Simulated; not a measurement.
# AgAlS2, r2SCAN: a self-consistent calculation at fixed positions

Program: an electronic-structure code (development build), plane waves with its own PAW datasets. The cell is strained, with displaced atoms. It was generated, and needn't be a real material.

## Input

Lengths are in Å, energies in eV and positions fractional. Keys for the starting density, mixing and convergence are left out.

```yaml
crystal:
  lattice:
    - [3.244699, -0.129746, 0.004384]
    - [-1.734713, 3.068561, -0.041683]
    - [0.008568, -0.089116, 7.064232]
  atoms:
    - { symbol: Ag, position: [0.325175, 0.611427, 0.542804] }
    - { symbol: Al, position: [0.029146, 0.972533, 0.987476] }
    - { symbol: S, position: [0.317582, 0.678543, 0.150726] }
    - { symbol: S, position: [0.739099, 0.34335, 0.786908] }
kpoints:
  mp_grid: { grid: [6, 6, 3], shift: [0.0, 0.5, 0.5] }
magnetization:
  spin_polarized: false
scf:
  occupations: { method: fermi_dirac }
  lower_state_search: "off"
hamiltonian:
  pseudopotentials: { kind: paw }
  xc: r2scan
basis:
  ecutwfc: 500
```

## Result

- Free energy: -9958.3503 eV per cell, -2489.5876 eV per atom (its zero depends on the PAW datasets)
- Energy extrapolated to zero smearing: -9958.3503 eV per cell
- Valence electrons: 34
- k-points at the start of the run: 54
- Spin: not polarised

Electrons near each atom are the smooth valence density's integral over a sphere (radii in Å: Ag 1.40, Al 1.40, S 1.32). The spheres may overlap, only waves up to 11 Å⁻¹ are summed, and the values aren't ionic charges.

| Atom | Electrons |
|---|---|
| Ag 1 | 18.01 |
| Al 2 | 2.78 |
| S 3 | 5.65 |
| S 4 | 5.66 |

Long-wave Fourier components of the smooth valence density, as the integral over the cell of the density times exp(-iG·r), in electrons:

| h k l | d, Å | Re | Im |
|---|---|---|---|
| 0 0 1 | 7.062 | -10.4 | 5.64 |
| 0 0 2 | 3.531 | 8.74 | -8.74 |
| 0 1 0 | 2.996 | -11.8 | 8.45 |
| 1 -1 0 | 2.945 | -6.17 | 12.4 |
| 0 1 -1 | 2.784 | 6.67 | -3.66 |
| 1 0 0 | 2.761 | -6.16 | -10.5 |
| 0 1 1 | 2.733 | 9.55 | -9.27 |
| 1 -1 1 | 2.731 | 1.24 | -11.7 |
| 1 -1 -1 | 2.705 | 1.87 | -9.16 |
| 1 0 -1 | 2.581 | 5.26 | 9.82 |
| 1 0 1 | 2.562 | 3.93 | 8.11 |
| 0 0 3 | 2.354 | -9.53 | 5.70 |
| 0 1 -2 | 2.314 | -10.9 | 2.16 |
| 1 -1 2 | 2.277 | 5.63 | 10.2 |

This state isn't known to be the ground state.
